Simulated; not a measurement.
# SiF, r2SCAN: a self-consistent calculation at fixed positions

Program: an electronic-structure code (development build), plane waves with its own PAW datasets. The system is an isolated atom, molecule or cluster in a periodic box.

## Input

Lengths are in Å, energies in eV and positions fractional. Keys for the starting density, mixing and convergence are left out.

```yaml
crystal:
  lattice:
    - [10.973525, 0.0, 0.0]
    - [0.0, 10.973525, 0.0]
    - [0.0, 0.0, 10.973525]
  atoms:
    - { symbol: Si, position: [0.5, 0.5, 0.427130966], spin: 0.5 }
    - { symbol: F, position: [0.5, 0.5, 0.572869034], spin: 0.5 }
kpoints:
  mp_grid: { grid: [1, 1, 1], shift: [0.0, 0.0, 0.0] }
magnetization:
  spin_polarized: true
scf:
  occupations: { method: fermi_dirac }
hamiltonian:
  pseudopotentials: { kind: paw }
  xc: r2scan
basis:
  ecutwfc: 500
```

## Result

- Free energy: -1446.5406 eV per cell, -723.2703 eV per atom (its zero depends on the PAW datasets)
- Energy extrapolated to zero smearing: -1446.5270 eV per cell
- Valence electrons: 11
- k-points at the start of the run: 1 (the crystal's symmetry wasn't imposed)
- Spin: collinear
- Total spin moment of the cell: about 1.0 μB

Electrons near each atom are the smooth valence density's integral over a sphere (radii in Å: Si 1.40, F 0.96). The spheres may overlap, only waves up to 11 Å⁻¹ are summed, and the values aren't ionic charges. The spin moments are the program's own, from other spheres that don't overlap.

| Atom | Electrons | Spin moment, μB |
|---|---|---|
| Si 1 | 3.92 | 0.07 |
| F 2 | 6.79 | 0.05 |

Long-wave Fourier components of the smooth valence density, as its integral over the cell times exp(-iG·r), in electrons:

| h k l | d, Å | Re | Im |
|---|---|---|---|
| 0 0 1 | 10.973 | -9.34 | 1.51 |
| 0 1 0 | 10.973 | -10.5 | 0.00 |
| 1 0 0 | 10.973 | -10.5 | 0.00 |
| 0 1 1 | 7.760 | 8.91 | -1.61 |
| 0 1 -1 | 7.760 | 8.91 | 1.61 |
| 1 0 1 | 7.760 | 8.90 | -1.61 |
| 1 0 -1 | 7.760 | 8.90 | 1.61 |
| 1 1 0 | 7.760 | 9.85 | 0.00 |
| 1 -1 0 | 7.760 | 10.1 | 0.00 |
| 1 1 1 | 6.336 | -8.42 | 1.75 |
| 1 1 -1 | 6.336 | -8.42 | -1.75 |
| 1 -1 1 | 6.336 | -8.60 | 1.63 |
| 1 -1 -1 | 6.336 | -8.60 | -1.63 |
| 0 0 2 | 5.487 | 5.39 | -3.12 |

This state isn't known to be the ground state.
